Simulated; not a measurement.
# NiF6Cs2Tl, r2SCAN +U: a self-consistent calculation at fixed positions

Program: an electronic-structure code (development build), plane waves with its own PAW datasets. The cell is a known structure type with other elements put in, at an estimated volume. It was generated, and needn't be a real material.

## Input

Lengths are in Å, energies in eV and positions fractional. Keys for the starting density, mixing and convergence are left out.

```yaml
crystal:
  lattice:
    - [0.0, 4.658929, 4.658929]
    - [4.658929, 0.0, 4.658929]
    - [4.658929, 4.658929, 0.0]
  atoms:
    - { symbol: Ni, position: [0.0, 0.0, 0.0] }
    - { symbol: F, position: [0.79, 0.21, 0.21] }
    - { symbol: F, position: [0.21, 0.79, 0.21] }
    - { symbol: F, position: [0.21, 0.79, 0.79] }
    - { symbol: F, position: [0.79, 0.21, 0.79] }
    - { symbol: F, position: [0.21, 0.21, 0.79] }
    - { symbol: F, position: [0.79, 0.79, 0.21] }
    - { symbol: Cs, position: [0.25, 0.25, 0.25] }
    - { symbol: Cs, position: [0.75, 0.75, 0.75] }
    - { symbol: Tl, position: [0.5, 0.5, 0.5] }
kpoints:
  mp_grid: { grid: [4, 4, 4], shift: [0.0, 0.0, 0.0] }
magnetization:
  spin_polarized: true
scf:
  occupations: { method: fermi_dirac }
hamiltonian:
  pseudopotentials: { kind: paw }
  xc: r2scan
  hubbard:
    projectors: all-electron-ortho-atomic
    sites: [{ species: Ni, l: d, u_eff: 3.33 }]
    double_counting: amf
basis:
  ecutwfc: 500
```

## Result

- Free energy: -33542.6552 eV per cell, -3354.2655 eV per atom (its zero depends on the PAW datasets)
- Energy extrapolated to zero smearing: -33542.6224 eV per cell
- Valence electrons: 91
- k-points at the start of the run: 8
- Spin: collinear
- Total spin moment of the cell: about 1.0 μB

Electrons near each atom are the smooth valence density's integral over a sphere (radii in Å: Ni 1.38, F 0.96, Cs 1.40, Tl 1.40). The spheres may overlap, only waves up to 11 Å⁻¹ are summed, and the values aren't ionic charges. The spin moments are the program's own, from other spheres that don't overlap.

| Atom | Electrons | Spin moment, μB |
|---|---|---|
| Ni 1 | 17.81 | 1.32 |
| F 2 | 6.69 | -0.05 |
| F 3 | 6.69 | -0.05 |
| F 4 | 6.69 | -0.05 |
| F 5 | 6.69 | -0.05 |
| F 6 | 6.69 | -0.05 |
| F 7 | 6.69 | -0.05 |
| Cs 8 | 6.68 | 0.00 |
| Cs 9 | 6.68 | 0.00 |
| Tl 10 | 11.08 | -0.07 |

Eigenvalues of the Hubbard occupation matrices (spin up; spin down):

- Ni 1 3d: 0.83 0.83 1.00 1.00 1.00; 0.15 0.15 1.00 1.00 1.00

Long-wave Fourier components of the smooth valence density, as its integral over the cell times exp(-iG·r), in electrons:

| h k l | d, Å | Re | Im |
|---|---|---|---|
| 0 1 0 | 5.380 | 15.6 | 0.00 |
| 1 0 0 | 5.380 | 15.6 | 0.00 |
| 1 1 1 | 5.380 | 15.6 | 0.00 |
| 0 0 1 | 5.380 | 15.6 | 0.00 |
| 0 1 1 | 4.659 | 28.6 | 0.00 |
| 1 0 1 | 4.659 | 28.6 | 0.00 |
| 1 1 0 | 4.659 | 28.6 | 0.00 |
| 1 2 1 | 3.294 | 19.7 | 0.00 |
| 1 -1 0 | 3.294 | 19.7 | 0.00 |
| 2 1 1 | 3.294 | 19.7 | 0.00 |
| 0 1 -1 | 3.294 | 19.7 | 0.00 |
| 1 0 -1 | 3.294 | 19.7 | 0.00 |
| 1 1 2 | 3.294 | 19.7 | 0.00 |
| 0 2 1 | 2.809 | 4.37 | 0.00 |

This state isn't known to be the ground state.
